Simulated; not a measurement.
# YS, PBE: a self-consistent calculation at fixed positions

Program: an electronic-structure code (development build), plane waves with its own PAW datasets. The cell matches entry 1539528 of the Crystallography Open Database, at 1.024 times its volume per atom.

## Input

Lengths are in Å, energies in eV and positions fractional. Keys for the starting density, mixing and convergence are left out.

```yaml
crystal:
  lattice:
    - [0.0, 2.765313, 2.765313]
    - [2.765313, 0.0, 2.765313]
    - [2.765313, 2.765313, 0.0]
  atoms:
    - { symbol: "Y", position: [0.5, 0.5, 0.5] }
    - { symbol: S, position: [0.0, 0.0, 0.0] }
kpoints:
  mp_grid: { grid: [6, 6, 6], shift: [0.0, 0.0, 0.0] }
magnetization:
  spin_polarized: false
scf:
  occupations: { method: fermi_dirac }
  lower_state_search: "off"
hamiltonian:
  pseudopotentials: { kind: paw }
  xc: pbe
basis:
  ecutwfc: 420
```

## Result

- Free energy: -4754.8259 eV per cell, -2377.4130 eV per atom (its zero depends on the PAW datasets)
- Energy extrapolated to zero smearing: -4754.8171 eV per cell
- Valence electrons: 17
- k-points at the start of the run: 16
- Spin: not polarised

Electrons near each atom are the smooth valence density's integral over a sphere (radii in Å: Y 1.40, S 1.32). The spheres may overlap, only waves up to 11 Å⁻¹ are summed, and the values aren't ionic charges.

| Atom | Electrons |
|---|---|
| Y 1 | 8.96 |
| S 2 | 5.51 |

Long-wave Fourier components of the smooth valence density, as its integral over the cell times exp(-iG·r), in electrons:

| h k l | d, Å | Re | Im |
|---|---|---|---|
| 0 1 0 | 3.193 | -2.68 | 0.00 |
| 1 0 0 | 3.193 | -2.68 | 0.00 |
| 0 0 1 | 3.193 | -2.68 | 0.00 |
| 1 1 1 | 3.193 | -2.68 | 0.00 |
| 0 1 1 | 2.765 | 7.02 | 0.00 |
| 1 0 1 | 2.765 | 7.02 | 0.00 |
| 1 1 0 | 2.765 | 7.02 | 0.00 |
| 1 -1 0 | 1.955 | 3.42 | 0.00 |
| 0 1 -1 | 1.955 | 3.42 | 0.00 |
| 1 0 -1 | 1.955 | 3.42 | 0.00 |
| 1 1 2 | 1.955 | 3.42 | 0.00 |
| 1 2 1 | 1.955 | 3.42 | 0.00 |
| 2 1 1 | 1.955 | 3.42 | 0.00 |
| 1 -1 1 | 1.667 | -1.64 | 0.00 |

This state isn't known to be the ground state.
